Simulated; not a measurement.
# V2F4, PBE: a self-consistent calculation at fixed positions

Program: an electronic-structure code (development build), plane waves with its own PAW datasets. The cell is a known structure type with other elements put in, at an estimated volume. It was generated, and needn't be a real material.

## Input

Lengths are in Å, energies in eV and positions fractional. Keys for the starting density, mixing and convergence are left out.

```yaml
crystal:
  lattice:
    - [5.00502296, 0.0, 0.0]
    - [0.0, 5.00502296, 0.0]
    - [0.0, 0.0, 3.29006024]
  atoms:
    - { symbol: V, position: [0.0, 0.0, 0.0], spin: 2.0 }
    - { symbol: V, position: [0.5, 0.5, 0.5], spin: 2.0 }
    - { symbol: F, position: [0.304, 0.304, 0.0] }
    - { symbol: F, position: [0.696, 0.696, 0.0] }
    - { symbol: F, position: [0.804, 0.196, 0.5] }
    - { symbol: F, position: [0.196, 0.804, 0.5] }
kpoints:
  mp_grid: { grid: [4, 4, 6], shift: [0.5, 0.5, 0.0] }
magnetization:
  spin_polarized: true
scf:
  occupations: { method: fermi_dirac }
hamiltonian:
  pseudopotentials: { kind: paw }
  xc: pbe
basis:
  ecutwfc: 420
```

## Result

- Free energy: -9061.7504 eV per cell, -1510.2917 eV per atom (its zero depends on the PAW datasets)
- Energy extrapolated to zero smearing: -9061.7485 eV per cell
- Valence electrons: 54
- k-points at the start of the run: 12
- Spin: collinear
- Total spin moment of the cell: about 6.0 μB

Electrons near each atom are the smooth valence density's integral over a sphere (radii in Å: V 1.40, F 0.96). The spheres may overlap, only waves up to 11 Å⁻¹ are summed, and the values aren't ionic charges. The spin moments are the program's own, from other spheres that don't overlap.

| Atom | Electrons | Spin moment, μB |
|---|---|---|
| V 1 | 11.98 | 2.32 |
| V 2 | 11.98 | 2.32 |
| F 3 | 6.71 | 0.02 |
| F 4 | 6.71 | 0.02 |
| F 5 | 6.71 | 0.02 |
| F 6 | 6.71 | 0.02 |

Long-wave Fourier components of the smooth valence density, as its integral over the cell times exp(-iG·r), in electrons:

| h k l | d, Å | Re | Im |
|---|---|---|---|
| 1 1 0 | 3.539 | 21.0 | 0.00 |
| 1 -1 0 | 3.539 | 21.0 | 0.00 |
| 0 1 1 | 2.749 | 8.82 | 0.00 |
| 0 1 -1 | 2.749 | 8.82 | 0.00 |
| 1 0 1 | 2.749 | 8.82 | 0.00 |
| 1 0 -1 | 2.749 | 8.82 | 0.00 |
| 0 2 0 | 2.502 | -0.52 | 0.00 |
| 2 0 0 | 2.502 | -0.52 | 0.00 |
| 1 1 1 | 2.410 | -16.9 | 0.00 |
| 1 1 -1 | 2.410 | -16.9 | 0.00 |
| 1 -1 1 | 2.410 | 16.9 | 0.00 |
| 1 -1 -1 | 2.410 | 16.9 | 0.00 |
| 1 2 0 | 2.238 | 10.6 | 0.00 |
| 1 -2 0 | 2.238 | -10.6 | 0.00 |

This state isn't known to be the ground state.
